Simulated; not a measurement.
# Nb4, PBE: a self-consistent calculation at fixed positions

Program: an electronic-structure code (development build), plane waves with its own PAW datasets. The cell is strained, with displaced atoms. It was generated, and needn't be a real material.

## Input

Lengths are in Å, energies in eV and positions fractional. Keys for the starting density, mixing and convergence are left out.

```yaml
crystal:
  lattice:
    - [-1.654075, 1.648781, 5.005269]
    - [3.312448, -0.008335, 3.341056]
    - [0.000306, 3.323792, -0.008641]
  atoms:
    - { symbol: Nb, position: [0.999713, 0.987526, 0.040407], spin: 1, spin_axis: [-0.44418, -0.26009, 0.85735] }
    - { symbol: Nb, position: [0.05129, 0.433672, 0.511463], spin: 1, spin_axis: [0.11529, 0.04514, 0.99231] }
    - { symbol: Nb, position: [0.52753, 0.219448, 0.711154], spin: 1, spin_axis: [-0.44994, -0.12137, -0.88477] }
    - { symbol: Nb, position: [0.516888, 0.752893, 0.24664], spin: 1, spin_axis: [0.98017, -0.14082, -0.13939] }
kpoints:
  mp_grid: { grid: [4, 4, 6], shift: [0.5, 0.5, 0.5] }
magnetization:
  noncollinear: true
  spin_orbit: false
scf:
  occupations: { method: fermi_dirac }
hamiltonian:
  pseudopotentials: { kind: paw }
  xc: pbe
basis:
  ecutwfc: 420
```

## Result

- Free energy: -18208.8087 eV per cell, -4552.2022 eV per atom (its zero depends on the PAW datasets)
- Energy extrapolated to zero smearing: -18208.7207 eV per cell
- Valence electrons: 52
- k-points at the start of the run: 96
- Spin: spinor wavefunctions, with every site's spin moment under 0.01 μB

Electrons near each atom are the smooth valence density's integral over a sphere (radii in Å: Nb 1.40). The spheres may overlap, only waves up to 11 Å⁻¹ are summed, and the values aren't ionic charges.

| Atom | Electrons |
|---|---|
| Nb 1 | 11.50 |
| Nb 2 | 11.48 |
| Nb 3 | 11.61 |
| Nb 4 | 11.41 |

Long-wave Fourier components of the smooth valence density, as its integral over the cell times exp(-iG·r), in electrons:

| h k l | d, Å | Re | Im |
|---|---|---|---|
| 1 0 0 | 4.702 | -0.31 | -0.36 |
| 1 1 0 | 4.222 | -1.32 | -0.05 |
| 0 1 0 | 4.193 | 2.71 | -2.87 |
| 0 0 1 | 3.138 | -1.81 | -1.49 |
| 1 0 1 | 3.130 | 1.45 | 0.94 |
| 0 1 -1 | 2.719 | -1.04 | 5.36 |
| 1 1 1 | 2.710 | 0.15 | -1.84 |
| 2 1 0 | 2.619 | 0.56 | 1.65 |
| 1 -1 0 | 2.598 | -0.07 | 3.71 |
| 1 1 -1 | 2.362 | 19.2 | 0.61 |
| 1 2 0 | 2.352 | 18.7 | 3.50 |
| 2 0 0 | 2.351 | 18.2 | -5.60 |
| 2 1 1 | 2.350 | 19.1 | -2.84 |
| 0 1 1 | 2.346 | 18.7 | 2.88 |

This state isn't known to be the ground state.
